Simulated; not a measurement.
# CsHgBr3, PBE: a self-consistent calculation at fixed positions

Program: an electronic-structure code (development build), plane waves with its own PAW datasets. The cell is strained, with displaced atoms. It was generated, and needn't be a real material.

## Input

Lengths are in Å, energies in eV and positions fractional. Keys for the starting density, mixing and convergence are left out.

```yaml
crystal:
  lattice:
    - [5.833766, -0.017991, 0.003787]
    - [-0.017991, 5.797201, -0.052745]
    - [0.003787, -0.052745, 5.795231]
  atoms:
    - { symbol: Cs, position: [0.042122, 0.967397, 0.001888] }
    - { symbol: Hg, position: [0.514719, 0.519286, 0.4693] }
    - { symbol: Br, position: [0.010218, 0.535497, 0.500913] }
    - { symbol: Br, position: [0.43127, 0.013007, 0.535764] }
    - { symbol: Br, position: [0.514377, 0.519377, 0.971612] }
kpoints:
  mp_grid: { grid: [3, 3, 3], shift: [0.5, 0.0, 0.5] }
magnetization:
  spin_polarized: false
scf:
  occupations: { method: cold, width: 0.1078 }
  lower_state_search: "off"
hamiltonian:
  pseudopotentials: { kind: paw }
  xc: pbe
basis:
  ecutwfc: 420
```

## Result

- Free energy: -27838.5694 eV per cell, -5567.7139 eV per atom (its zero depends on the PAW datasets)
- Energy extrapolated to zero smearing: -27838.5694 eV per cell
- Valence electrons: 50
- k-points at the start of the run: 14
- Spin: not polarised

Electrons near each atom are the smooth valence density's integral over a sphere (radii in Å: Cs 1.40, Hg 1.40, Br 1.40). The spheres may overlap, only waves up to 11 Å⁻¹ are summed, and the values aren't ionic charges.

| Atom | Electrons |
|---|---|
| Cs 1 | 6.68 |
| Hg 2 | 18.33 |
| Br 3 | 6.00 |
| Br 4 | 6.00 |
| Br 5 | 6.01 |

Long-wave Fourier components of the smooth valence density, as its integral over the cell times exp(-iG·r), in electrons:

| h k l | d, Å | Re | Im |
|---|---|---|---|
| 1 0 0 | 5.834 | -16.1 | -2.29 |
| 0 1 0 | 5.796 | -16.3 | 4.86 |
| 0 0 1 | 5.795 | -16.1 | -1.11 |
| 0 1 -1 | 4.136 | 14.9 | -3.95 |
| 1 -1 0 | 4.125 | 15.7 | -4.52 |
| 1 0 1 | 4.114 | 15.2 | 1.03 |
| 1 0 -1 | 4.109 | 14.0 | -1.38 |
| 1 1 0 | 4.099 | 15.5 | -4.70 |
| 0 1 1 | 4.061 | 15.4 | 2.10 |
| 1 -1 1 | 3.382 | 0.21 | -2.46 |
| 1 1 -1 | 3.366 | 0.66 | 4.81 |
| 1 -1 -1 | 3.338 | -0.75 | 2.98 |
| 1 1 1 | 3.328 | 0.18 | -0.65 |
| 2 0 0 | 2.917 | 21.5 | -2.48 |

This state isn't known to be the ground state.
